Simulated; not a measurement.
# SrTa, PBE: a self-consistent calculation at fixed positions

Program: an electronic-structure code (development build), plane waves with its own PAW datasets. The system is an isolated atom, molecule or cluster in a periodic box.

## Input

Lengths are in Å, energies in eV and positions fractional. Keys for the starting density, mixing and convergence are left out.

```yaml
crystal:
  lattice:
    - [7.333202, 0.0, 0.0]
    - [0.0, 11.278446, 0.0]
    - [0.0, 0.0, 5.841346]
  atoms:
    - { symbol: Sr, position: [0.393665, 0.0701, 0.410294] }
    - { symbol: Ta, position: [0.275201, 0.65832, 0.389796] }
kpoints:
  mp_grid: { grid: [1, 1, 1], shift: [0.0, 0.0, 0.0] }
magnetization:
  spin_polarized: false
scf:
  occupations: { method: fermi_dirac }
  lower_state_search: "off"
hamiltonian:
  pseudopotentials: { kind: paw }
  xc: pbe
basis:
  ecutwfc: 420
```

## Result

- Free energy: -13467.2419 eV per cell, -6733.6210 eV per atom (its zero depends on the PAW datasets)
- Energy extrapolated to zero smearing: -13466.9645 eV per cell
- Valence electrons: 23
- k-points at the start of the run: 1
- Spin: not polarised

Electrons near each atom are the smooth valence density's integral over a sphere (radii in Å: Sr 1.40, Ta 1.40). The spheres may overlap, only waves up to 11 Å⁻¹ are summed, and the values aren't ionic charges.

| Atom | Electrons |
|---|---|
| Sr 1 | 7.85 |
| Ta 2 | 10.68 |

Long-wave Fourier components of the smooth valence density, as its integral over the cell times exp(-iG·r), in electrons:

| h k l | d, Å | Re | Im |
|---|---|---|---|
| 0 1 0 | 11.278 | 1.63 | 6.42 |
| 1 0 0 | 7.333 | -8.20 | -16.2 |
| 1 1 0 | 6.148 | 2.30 | 2.52 |
| 1 -1 0 | 6.148 | -11.4 | 0.25 |
| 0 0 1 | 5.841 | -14.1 | -10.5 |
| 0 2 0 | 5.639 | 0.53 | -15.2 |
| 0 1 1 | 5.187 | 2.55 | -3.85 |
| 0 1 -1 | 5.187 | -4.90 | -3.98 |
| 1 0 1 | 4.569 | -2.52 | 14.0 |
| 1 0 -1 | 4.569 | 13.3 | 6.71 |
| 1 2 0 | 4.470 | -14.0 | 6.38 |
| 1 -2 0 | 4.470 | 8.66 | -4.15 |
| 1 1 1 | 4.235 | 0.37 | -3.41 |
| 1 1 -1 | 4.235 | -2.58 | 0.41 |

This state isn't known to be the ground state.
